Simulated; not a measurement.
# S8Tb4K2Cu2, PBE: a self-consistent calculation at fixed positions

Program: an electronic-structure code (development build), plane waves with its own PAW datasets. The cell is strained, with displaced atoms. It was generated, and needn't be a real material.

## Input

Lengths are in Å, energies in eV and positions fractional. Keys for the starting density, mixing and convergence are left out.

```yaml
crystal:
  lattice:
    - [4.059148, 0.010119, 0.035117]
    - [2.012458, -6.775868, -0.066708]
    - [-0.12134, -0.172123, -14.065292]
  atoms:
    - { symbol: S, position: [0.453119, 0.12657, 0.764148] }
    - { symbol: S, position: [0.54154, 0.885768, 0.235865] }
    - { symbol: Tb, position: [0.386906, 0.278825, 0.931898] }
    - { symbol: Tb, position: [0.616085, 0.736339, 0.431211] }
    - { symbol: Tb, position: [0.633468, 0.722656, 0.075964] }
    - { symbol: Tb, position: [0.382938, 0.247203, 0.553849] }
    - { symbol: K, position: [0.195704, 0.742003, 0.766951] }
    - { symbol: K, position: [0.895303, 0.2141, 0.257341] }
    - { symbol: Cu, position: [0.783565, 0.360211, 0.752756] }
    - { symbol: Cu, position: [0.121381, 0.676892, 0.256296] }
    - { symbol: S, position: [0.288795, 0.46777, 0.375192] }
    - { symbol: S, position: [0.714644, 0.511891, 0.882582] }
    - { symbol: S, position: [0.789434, 0.511359, 0.614483] }
    - { symbol: S, position: [0.276434, 0.475618, 0.121361] }
    - { symbol: S, position: [0.958627, 0.010946, 0.996537] }
    - { symbol: S, position: [0.011857, 0.986612, 0.493772] }
kpoints:
  mp_grid: { grid: [5, 3, 2], shift: [0.0, 0.0, 0.5] }
magnetization:
  spin_polarized: false
scf:
  occupations: { method: fermi_dirac }
  lower_state_search: "off"
hamiltonian:
  pseudopotentials: { kind: paw }
  xc: pbe
basis:
  ecutwfc: 420
```

## Result

- Free energy: -63320.6333 eV per cell, -3957.5396 eV per atom (its zero depends on the PAW datasets)
- Energy extrapolated to zero smearing: -63318.9749 eV per cell
- Valence electrons: 180
- k-points at the start of the run: 15
- Spin: not polarised

Electrons near each atom are the smooth valence density's integral over a sphere (radii in Å: S 1.32, Tb 1.40, K 1.40, Cu 1.40). The spheres may overlap, only waves up to 11 Å⁻¹ are summed, and the values aren't ionic charges.

| Atom | Electrons |
|---|---|
| S 1 | 5.31 |
| S 2 | 5.41 |
| Tb 3 | 16.93 |
| Tb 4 | 16.80 |
| Tb 5 | 16.86 |
| Tb 6 | 16.75 |
| K 7 | 7.88 |
| K 8 | 7.87 |
| Cu 9 | 18.82 |
| Cu 10 | 18.69 |
| S 11 | 5.44 |
| S 12 | 5.58 |
| S 13 | 5.39 |
| S 14 | 5.38 |
| S 15 | 5.27 |
| S 16 | 5.35 |

Long-wave Fourier components of the smooth valence density, as its integral over the cell times exp(-iG·r), in electrons:

| h k l | d, Å | Re | Im |
|---|---|---|---|
| 0 0 1 | 14.060 | 0.20 | -2.93 |
| 0 0 2 | 7.030 | -4.64 | 6.33 |
| 0 1 0 | 6.779 | -27.7 | 1.10 |
| 0 1 1 | 6.166 | 42.6 | -4.95 |
| 0 1 -1 | 6.049 | -49.4 | 4.76 |
| 0 1 2 | 4.941 | 16.7 | -6.41 |
| 0 1 -2 | 4.821 | 12.2 | -3.48 |
| 0 0 3 | 4.687 | -8.04 | -1.46 |
| 0 1 3 | 3.900 | 27.7 | 5.87 |
| 1 0 0 | 3.893 | -19.3 | 4.31 |
| 1 1 0 | 3.883 | -7.32 | 2.43 |
| 0 1 -3 | 3.812 | -31.8 | -4.84 |
| 1 0 -1 | 3.775 | 8.80 | 11.4 |
| 1 1 -1 | 3.752 | -7.05 | -4.77 |

This state isn't known to be the ground state.
